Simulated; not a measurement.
# Hf2Ge2Te8, LDA with spin-orbit coupling: a self-consistent calculation at fixed positions

Program: an electronic-structure code (development build), plane waves with its own PAW datasets. The cell is strained, with displaced atoms. It was generated, and needn't be a real material.

## Input

Lengths are in Å, energies in eV and positions fractional. Keys for the starting density, mixing and convergence are left out.

```yaml
crystal:
  lattice:
    - [3.992092, 0.093786, -0.040311]
    - [1.808062, -8.208692, -0.037502]
    - [0.111153, -0.023863, -10.922671]
  atoms:
    - { symbol: Hf, position: [0.661971, 0.683673, 0.783342] }
    - { symbol: Hf, position: [0.357932, 0.306734, 0.270563] }
    - { symbol: Ge, position: [0.230596, 0.527587, 0.464046] }
    - { symbol: Ge, position: [0.823966, 0.458933, 0.952222] }
    - { symbol: Te, position: [0.047273, 0.979772, 0.75234] }
    - { symbol: Te, position: [0.997872, 0.047368, 0.24762] }
    - { symbol: Te, position: [0.146626, 0.812226, 0.960608] }
    - { symbol: Te, position: [0.931156, 0.20677, 0.466075] }
    - { symbol: Te, position: [0.248844, 0.422871, 0.698026] }
    - { symbol: Te, position: [0.767226, 0.580592, 0.20636] }
    - { symbol: Te, position: [0.396601, 0.242904, 0.999388] }
    - { symbol: Te, position: [0.640061, 0.770257, 0.511341] }
kpoints:
  mp_grid: { grid: [5, 3, 2], shift: [0.5, 0.5, 0.0] }
magnetization:
  noncollinear: true
  spin_orbit: true
scf:
  occupations: { method: fermi_dirac }
hamiltonian:
  pseudopotentials: { kind: paw_fr }
  xc: lda
basis:
  ecutwfc: 420
```

## Result

- Free energy: -94063.5902 eV per cell, -7838.6325 eV per atom (its zero depends on the PAW datasets)
- Energy extrapolated to zero smearing: -94063.5727 eV per cell
- Valence electrons: 208
- k-points at the start of the run: 16
- Spin: spinor wavefunctions, with every site's spin moment under 0.01 μB

Electrons near each atom are the smooth valence density's integral over a sphere (radii in Å: Hf 1.40, Ge 1.40, Te 1.40). The spheres may overlap, only waves up to 11 Å⁻¹ are summed, and the values aren't ionic charges.

| Atom | Electrons |
|---|---|
| Hf 1 | 23.89 |
| Hf 2 | 23.89 |
| Ge 3 | 12.74 |
| Ge 4 | 12.82 |
| Te 5 | 14.09 |
| Te 6 | 14.13 |
| Te 7 | 14.15 |
| Te 8 | 14.12 |
| Te 9 | 14.14 |
| Te 10 | 14.07 |
| Te 11 | 14.11 |
| Te 12 | 14.05 |

Long-wave Fourier components of the smooth valence density, as the integral over the cell of the density times exp(-iG·r), in electrons:

| h k l | d, Å | Re | Im |
|---|---|---|---|
| 0 0 1 | 10.921 | 1.31 | 2.03 |
| 0 1 0 | 8.249 | -29.2 | -4.42 |
| 0 1 1 | 6.598 | -40.5 | 3.01 |
| 0 1 -1 | 6.566 | 42.4 | 4.53 |
| 0 0 2 | 5.460 | -19.6 | 22.1 |
| 0 1 2 | 4.564 | -2.49 | 0.43 |
| 0 1 -2 | 4.543 | -0.09 | 2.45 |
| 0 2 0 | 4.124 | -16.5 | 0.14 |
| 1 0 0 | 3.918 | 7.41 | -5.25 |
| 0 2 1 | 3.865 | -6.21 | 11.3 |
| 0 2 -1 | 3.852 | 5.07 | 4.32 |
| 1 1 0 | 3.836 | -11.8 | -6.47 |
| 1 0 1 | 3.710 | -11.4 | 3.95 |
| 1 0 -1 | 3.666 | 8.01 | 2.70 |

This state isn't known to be the ground state.
